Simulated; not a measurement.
# Hf2Ge4, a composed functional: a self-consistent calculation at fixed positions

Program: an electronic-structure code (development build), plane waves with its own PAW datasets. The cell matches entry 2310673 of the Crystallography Open Database, at 1.000 times its volume per atom.

## Input

Lengths are in Å, energies in eV and positions fractional. Keys for the starting density, mixing and convergence are left out.

```yaml
crystal:
  lattice:
    - [3.815748, 0.0, 0.0]
    - [1.907874, -7.502684, 0.0]
    - [0.0, 0.0, -3.780145]
  atoms:
    - { symbol: Hf, position: [0.106, 0.788, 0.75] }
    - { symbol: Hf, position: [0.894, 0.212, 0.25] }
    - { symbol: Ge, position: [0.75, 0.5, 0.75] }
    - { symbol: Ge, position: [0.25, 0.5, 0.25] }
    - { symbol: Ge, position: [0.441, 0.118, 0.75] }
    - { symbol: Ge, position: [0.559, 0.882, 0.25] }
kpoints:
  mp_grid: { grid: [5, 3, 5], shift: [0.5, 0.5, 0.0] }
magnetization:
  spin_polarized: false
scf:
  occupations: { method: fermi_dirac, width: 0.0911 }
  lower_state_search: "off"
hamiltonian:
  pseudopotentials: { kind: paw }
  xc:
    exchange: { pbe: { weight: 1.0, kappa: 0.486, mu: 0.1154 } }
    correlation: lyp
basis:
  ecutwfc: 420
```

## Result

- Free energy: -48078.6209 eV per cell, -8013.1035 eV per atom (its zero depends on the PAW datasets)
- Energy extrapolated to zero smearing: -48078.5991 eV per cell
- Valence electrons: 108
- k-points at the start of the run: 24
- Spin: not polarised

Electrons near each atom are the smooth valence density's integral over a sphere (radii in Å: Hf 1.40, Ge 1.40). The spheres may overlap, only waves up to 11 Å⁻¹ are summed, and the values aren't ionic charges.

| Atom | Electrons |
|---|---|
| Hf 1 | 24.04 |
| Hf 2 | 24.04 |
| Ge 3 | 13.10 |
| Ge 4 | 13.10 |
| Ge 5 | 13.22 |
| Ge 6 | 13.22 |

Long-wave Fourier components of the smooth valence density, as its integral over the cell times exp(-iG·r), in electrons:

| h k l | d, Å | Re | Im |
|---|---|---|---|
| 0 1 0 | 7.503 | 4.52 | 0.00 |
| 0 2 0 | 3.751 | -11.6 | 0.00 |
| 1 0 0 | 3.698 | 10.7 | 0.00 |
| 1 1 0 | 3.698 | 10.7 | 0.00 |
| 0 1 1 | 3.376 | -22.3 | 0.00 |
| 0 1 -1 | 3.376 | 22.3 | 0.00 |
| 1 -1 0 | 3.034 | -23.2 | 0.00 |
| 1 2 0 | 3.034 | -23.1 | 0.00 |
| 0 2 1 | 2.663 | 3.43 | 0.00 |
| 0 2 -1 | 2.663 | -3.43 | 0.00 |
| 1 0 1 | 2.643 | 8.10 | 0.00 |
| 1 0 -1 | 2.643 | -8.10 | 0.00 |
| 1 1 1 | 2.643 | -8.10 | 0.00 |
| 1 1 -1 | 2.643 | 8.10 | 0.00 |

This state isn't known to be the ground state.
